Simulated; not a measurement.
# AlSn3, a composed functional: a self-consistent calculation at fixed positions

Program: an electronic-structure code (development build), plane waves with its own PAW datasets. The cell is a known structure type with other elements put in, then strained and with its atoms displaced. It was generated, and needn't be a real material.

## Input

Lengths are in Å, energies in eV and positions fractional. Keys for the starting density, mixing and convergence are left out.

```yaml
crystal:
  lattice:
    - [4.405004, 0.000838, 0.003619]
    - [0.000838, 4.396665, 0.000324]
    - [0.003619, 0.000324, 4.402892]
  atoms:
    - { symbol: Al, position: [0.985668, 0.068203, 0.028675] }
    - { symbol: Sn, position: [0.945525, 0.555355, 0.498488] }
    - { symbol: Sn, position: [0.488939, 0.873014, 0.490882] }
    - { symbol: Sn, position: [0.496736, 0.541345, 0.148492] }
kpoints:
  mp_grid: { grid: [4, 4, 4], shift: [0.0, 0.5, 0.0] }
magnetization:
  spin_polarized: false
scf:
  occupations: { method: methfessel_paxton, width: 0.0167 }
  lower_state_search: "off"
hamiltonian:
  pseudopotentials: { kind: paw }
  xc: { exchange: { pbe: 0.14, slater: 0.86 }, correlation: pbe }
basis:
  ecutwfc: 420
```

## Result

- Free energy: -18051.6351 eV per cell, -4512.9088 eV per atom (its zero depends on the PAW datasets)
- Energy extrapolated to zero smearing: -18051.6351 eV per cell
- Valence electrons: 45
- k-points at the start of the run: 32
- Spin: not polarised

Electrons near each atom are the smooth valence density's integral over a sphere (radii in Å: Al 1.40, Sn 1.40). The spheres may overlap, only waves up to 11 Å⁻¹ are summed, and the values aren't ionic charges.

| Atom | Electrons |
|---|---|
| Al 1 | 1.85 |
| Sn 2 | 12.63 |
| Sn 3 | 13.00 |
| Sn 4 | 12.95 |

Long-wave Fourier components of the smooth valence density, as its integral over the cell times exp(-iG·r), in electrons:

| h k l | d, Å | Re | Im |
|---|---|---|---|
| 1 0 0 | 4.405 | -9.81 | 2.70 |
| 0 0 1 | 4.403 | -13.5 | -9.37 |
| 0 1 0 | 4.397 | -11.5 | 13.2 |
| 1 0 1 | 3.117 | -4.13 | 4.76 |
| 1 1 0 | 3.112 | -5.20 | -8.53 |
| 1 0 -1 | 3.111 | -3.90 | -9.36 |
| 0 1 1 | 3.111 | -0.21 | -1.64 |
| 1 -1 0 | 3.111 | -4.21 | 2.84 |
| 0 1 -1 | 3.111 | -4.44 | -13.9 |
| 1 1 1 | 2.543 | 13.8 | -0.86 |
| 1 -1 1 | 2.542 | 16.3 | -4.05 |
| 1 1 -1 | 2.540 | 17.2 | 9.39 |
| 1 -1 -1 | 2.540 | 12.6 | 5.99 |
| 2 0 0 | 2.203 | 16.2 | 4.79 |

This state isn't known to be the ground state.
